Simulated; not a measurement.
# Pb2Ga4O8, LDA: a self-consistent calculation at fixed positions

Program: an electronic-structure code (development build), plane waves with its own PAW datasets. The cell is strained, with displaced atoms. It was generated, and needn't be a real material.

## Input

Lengths are in Å, energies in eV and positions fractional. Keys for the starting density, mixing and convergence are left out.

```yaml
crystal:
  lattice:
    - [2.827742, -0.07093, 4.46389]
    - [-0.065557, 8.490287, -0.092187]
    - [-2.486518, -0.029745, 4.453]
  atoms:
    - { symbol: Pb, position: [0.055618, 0.246976, 0.968714] }
    - { symbol: Pb, position: [0.950411, 0.756742, 0.026849] }
    - { symbol: Ga, position: [0.347087, 0.054943, 0.360189] }
    - { symbol: Ga, position: [0.654651, 0.946147, 0.712362] }
    - { symbol: Ga, position: [0.657356, 0.554133, 0.717258] }
    - { symbol: Ga, position: [0.343916, 0.454816, 0.366237] }
    - { symbol: O, position: [0.375846, 0.061105, 0.992945] }
    - { symbol: O, position: [0.361813, 0.43849, 0.003931] }
    - { symbol: O, position: [0.000969, 0.996206, 0.673607] }
    - { symbol: O, position: [0.998389, 0.50203, 0.676248] }
    - { symbol: O, position: [0.629271, 0.836896, 0.364545] }
    - { symbol: O, position: [0.645464, 0.560001, 0.355397] }
    - { symbol: O, position: [0.617368, 0.749473, 0.862599] }
    - { symbol: O, position: [0.390625, 0.250365, 0.476601] }
kpoints:
  mp_grid: { grid: [4, 2, 4], shift: [0.5, 0.5, 0.5] }
magnetization:
  spin_polarized: false
scf:
  occupations: { method: fermi_dirac }
  lower_state_search: "off"
hamiltonian:
  pseudopotentials: { kind: paw }
  xc: lda
basis:
  ecutwfc: 420
```

## Result

- Free energy: -42474.6511 eV per cell, -3033.9036 eV per atom (its zero depends on the PAW datasets)
- Energy extrapolated to zero smearing: -42474.6510 eV per cell
- Valence electrons: 128
- k-points at the start of the run: 16
- Spin: not polarised

Electrons near each atom are the smooth valence density's integral over a sphere (radii in Å: Pb 1.40, Ga 1.40, O 0.95). The spheres may overlap, only waves up to 11 Å⁻¹ are summed, and the values aren't ionic charges.

| Atom | Electrons |
|---|---|
| Pb 1 | 11.92 |
| Pb 2 | 12.35 |
| Ga 3 | 13.13 |
| Ga 4 | 13.43 |
| Ga 5 | 13.67 |
| Ga 6 | 13.61 |
| O 7 | 5.74 |
| O 8 | 5.74 |
| O 9 | 5.73 |
| O 10 | 5.74 |
| O 11 | 5.66 |
| O 12 | 5.73 |
| O 13 | 5.79 |
| O 14 | 5.72 |

Long-wave Fourier components of the smooth valence density, as the integral over the cell of the density times exp(-iG·r), in electrons:

| h k l | d, Å | Re | Im |
|---|---|---|---|
| 0 1 0 | 8.488 | -1.98 | 3.66 |
| 1 0 0 | 4.644 | -16.2 | 0.20 |
| 0 0 1 | 4.484 | -1.27 | 9.68 |
| 1 0 1 | 4.457 | -3.04 | 10.1 |
| 0 2 0 | 4.244 | 22.3 | 0.64 |
| 1 -1 0 | 4.116 | 32.6 | -0.15 |
| 1 1 0 | 4.033 | -30.0 | -2.73 |
| 1 -1 1 | 3.982 | -11.0 | 2.43 |
| 0 1 1 | 3.967 | -6.28 | 4.99 |
| 0 1 -1 | 3.962 | 9.90 | 1.23 |
| 1 1 1 | 3.911 | 8.08 | -3.05 |
| 1 -2 0 | 3.171 | -18.7 | -4.17 |
| 1 -2 1 | 3.108 | -35.4 | 2.57 |
| 1 2 0 | 3.096 | -20.7 | -3.58 |

This state isn't known to be the ground state.
